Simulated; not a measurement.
# Zn4P4Yb2, PBE: a self-consistent calculation at fixed positions

Program: an electronic-structure code (development build), plane waves with its own PAW datasets. The cell is strained, with displaced atoms. It was generated, and needn't be a real material.

## Input

Lengths are in Å, energies in eV and positions fractional. Keys for the starting density, mixing and convergence are left out.

```yaml
crystal:
  lattice:
    - [5.860027, 3.428669, 0.187763]
    - [-1.994937, 3.500713, 0.114602]
    - [1.993685, 3.721165, 6.669366]
  atoms:
    - { symbol: Zn, position: [0.336912, 0.680187, 0.631076] }
    - { symbol: Zn, position: [0.8541, 0.252432, 0.615479] }
    - { symbol: Zn, position: [0.142738, 0.778472, 0.395609] }
    - { symbol: Zn, position: [0.634942, 0.312382, 0.362589] }
    - { symbol: P, position: [0.057458, 0.348579, 0.254103] }
    - { symbol: P, position: [0.557095, 0.925013, 0.268977] }
    - { symbol: P, position: [0.474719, 0.151101, 0.742452] }
    - { symbol: P, position: [0.958894, 0.670492, 0.732408] }
    - { symbol: Yb, position: [0.044226, 0.066737, 0.958859] }
    - { symbol: Yb, position: [0.507069, 0.491, 0.998284] }
kpoints:
  mp_grid: { grid: [3, 5, 3], shift: [0.5, 0.0, 0.5] }
magnetization:
  spin_polarized: false
scf:
  occupations: { method: fermi_dirac }
  lower_state_search: "off"
hamiltonian:
  pseudopotentials: { kind: paw }
  xc: pbe
basis:
  ecutwfc: 420
```

## Result

- Free energy: -43894.2180 eV per cell, -4389.4218 eV per atom (its zero depends on the PAW datasets)
- Energy extrapolated to zero smearing: -43894.1449 eV per cell
- Valence electrons: 116
- k-points at the start of the run: 23
- Spin: not polarised

Electrons near each atom are the smooth valence density's integral over a sphere (radii in Å: Zn 1.40, P 1.39, Yb 1.40). The spheres may overlap, only waves up to 11 Å⁻¹ are summed, and the values aren't ionic charges.

| Atom | Electrons |
|---|---|
| Zn 1 | 11.60 |
| Zn 2 | 11.66 |
| Zn 3 | 11.63 |
| Zn 4 | 11.61 |
| P 5 | 4.70 |
| P 6 | 4.92 |
| P 7 | 4.84 |
| P 8 | 4.92 |
| Yb 9 | 22.17 |
| Yb 10 | 22.16 |

Long-wave Fourier components of the smooth valence density, as its integral over the cell times exp(-iG·r), in electrons:

| h k l | d, Å | Re | Im |
|---|---|---|---|
| 0 0 1 | 6.503 | 10.1 | 6.06 |
| 1 0 1 | 6.153 | 0.00 | 2.78 |
| 1 0 0 | 5.882 | -0.34 | -5.55 |
| 0 1 1 | 3.908 | 1.29 | -6.95 |
| 0 1 0 | 3.783 | -6.52 | -9.78 |
| 1 0 2 | 3.747 | 2.52 | 1.07 |
| 1 0 -1 | 3.565 | -5.54 | -8.57 |
| 1 1 1 | 3.474 | 15.5 | -6.83 |
| 1 -1 0 | 3.447 | 9.18 | -1.69 |
| 2 0 1 | 3.391 | 12.0 | -7.41 |
| 0 0 2 | 3.251 | 24.9 | 8.59 |
| 1 1 2 | 3.168 | 28.7 | -4.02 |
| 2 0 2 | 3.077 | 59.5 | 1.93 |
| 1 -1 -1 | 3.073 | 60.0 | -1.07 |

This state isn't known to be the ground state.
